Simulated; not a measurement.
# PbTiO3, a composed functional: a self-consistent calculation at fixed positions

Program: an electronic-structure code (development build), plane waves with its own PAW datasets. The cell matches entry 2107530 of the Crystallography Open Database, at 1.026 times its volume per atom.

## Input

Lengths are in Å, energies in eV and positions fractional. Keys for the starting density, mixing and convergence are left out.

```yaml
crystal:
  lattice:
    - [3.99838602, 0.0, 0.0]
    - [0.0, 3.99838602, 0.0]
    - [0.0, 0.0, 3.99838602]
  atoms:
    - { symbol: Pb, position: [0.0, 0.0, 0.0] }
    - { symbol: Ti, position: [0.5, 0.5, 0.5], spin: 1.0 }
    - { symbol: O, position: [0.0, 0.5, 0.5] }
    - { symbol: O, position: [0.5, 0.0, 0.5] }
    - { symbol: O, position: [0.5, 0.5, 0.0] }
kpoints:
  mp_grid: { grid: [3, 3, 3], shift: [0, 0, 0] }
magnetization:
  spin_polarized: true
scf:
  occupations: { method: fermi_dirac }
hamiltonian:
  pseudopotentials: { kind: paw }
  xc:
    exchange: pbe
    correlation: pbe
    exx: { coeff: 0.415, omega: 0.222 }
basis:
  ecutwfc: 420
```

## Result

The hybrid ran on the mesh above. Its free energy and density were then corrected to a 5×5×5 mesh, by adding the change that a PBE run showed between the two meshes.

- Free energy: -16116.4773 eV per cell, -3223.2955 eV per atom (its zero depends on the PAW datasets)
- Valence electrons: 44
- k-points at the start of the run: 4
- Spin: collinear, with every site's spin moment under 0.01 μB

Electrons near each atom are the smooth valence density's integral over a sphere (radii in Å: Pb 1.40, Ti 1.40, O 0.95). The spheres may overlap, only waves up to 11 Å⁻¹ are summed, and the values aren't ionic charges.

| Atom | Electrons |
|---|---|
| Pb 1 | 11.69 |
| Ti 2 | 11.49 |
| O 3 | 5.74 |
| O 4 | 5.74 |
| O 5 | 5.74 |

Long-wave Fourier components of the smooth valence density, as its integral over the cell times exp(-iG·r), in electrons:

| h k l | d, Å | Re | Im |
|---|---|---|---|
| 0 0 1 | 3.998 | -4.29 | 0.00 |
| 0 1 0 | 3.998 | -4.29 | 0.00 |
| 1 0 0 | 3.998 | -4.29 | 0.00 |
| 0 1 1 | 2.827 | 9.29 | 0.00 |
| 0 1 -1 | 2.827 | 9.29 | 0.00 |
| 1 0 1 | 2.827 | 9.29 | 0.00 |
| 1 0 -1 | 2.827 | 9.29 | 0.00 |
| 1 1 0 | 2.827 | 9.29 | 0.00 |
| 1 -1 0 | 2.827 | 9.29 | 0.00 |
| 1 1 1 | 2.308 | 10.9 | 0.00 |
| 1 1 -1 | 2.308 | 10.9 | 0.00 |
| 1 -1 1 | 2.308 | 10.9 | 0.00 |
| 1 -1 -1 | 2.308 | 10.9 | 0.00 |
| 0 0 2 | 1.999 | 18.1 | 0.00 |

This state isn't known to be the ground state.
